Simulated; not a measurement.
# Nb2S2C, PBE: a self-consistent calculation at fixed positions

Program: an electronic-structure code (development build), plane waves with its own PAW datasets. The cell is strained, with displaced atoms. It was generated, and needn't be a real material.

## Input

Lengths are in Å, energies in eV and positions fractional. Keys for the starting density, mixing and convergence are left out.

```yaml
crystal:
  lattice:
    - [1.650102, 2.847605, -0.006152]
    - [-1.681906, 2.865967, -0.006418]
    - [0.011291, -1.92334, 8.638245]
  atoms:
    - { symbol: Nb, position: [0.410559, 0.352551, 0.113735] }
    - { symbol: Nb, position: [0.705055, 0.624837, 0.88876] }
    - { symbol: S, position: [0.192431, 0.212525, 0.67284] }
    - { symbol: S, position: [0.789928, 0.725229, 0.309762] }
    - { symbol: C, position: [0.007445, 0.96867, 0.014994] }
kpoints:
  mp_grid: { grid: [6, 6, 2], shift: [0.0, 0.5, 0.0] }
magnetization:
  spin_polarized: false
scf:
  occupations: { method: fermi_dirac }
  lower_state_search: "off"
hamiltonian:
  pseudopotentials: { kind: paw }
  xc: pbe
basis:
  ecutwfc: 420
```

## Result

- Free energy: -11161.8292 eV per cell, -2232.3658 eV per atom (its zero depends on the PAW datasets)
- Energy extrapolated to zero smearing: -11161.8062 eV per cell
- Valence electrons: 42
- k-points at the start of the run: 36
- Spin: not polarised

Electrons near each atom are the smooth valence density's integral over a sphere (radii in Å: Nb 1.40, S 1.32, C 1.06). The spheres may overlap, only waves up to 11 Å⁻¹ are summed, and the values aren't ionic charges.

| Atom | Electrons |
|---|---|
| Nb 1 | 12.00 |
| Nb 2 | 11.81 |
| S 3 | 5.19 |
| S 4 | 5.31 |
| C 5 | 4.33 |

Long-wave Fourier components of the smooth valence density, as its integral over the cell times exp(-iG·r), in electrons:

| h k l | d, Å | Re | Im |
|---|---|---|---|
| 0 0 1 | 8.634 | 17.2 | -0.75 |
| 0 0 2 | 4.317 | 0.81 | -1.21 |
| 0 0 3 | 2.878 | 0.11 | 0.27 |
| 0 1 0 | 2.874 | -6.01 | -0.10 |
| 1 0 0 | 2.846 | -3.45 | 2.72 |
| 1 1 -1 | 2.841 | -7.12 | 3.51 |
| 0 1 -1 | 2.824 | -2.23 | 0.00 |
| 1 0 -1 | 2.798 | -1.58 | -0.20 |
| 1 1 0 | 2.787 | -4.47 | 0.06 |
| 0 1 1 | 2.639 | -5.85 | 0.38 |
| 1 1 -2 | 2.618 | -5.65 | 4.41 |
| 1 0 1 | 2.618 | -5.40 | 4.11 |
| 0 1 -2 | 2.528 | 11.4 | 1.55 |
| 1 0 -2 | 2.509 | 10.8 | -2.42 |

This state isn't known to be the ground state.
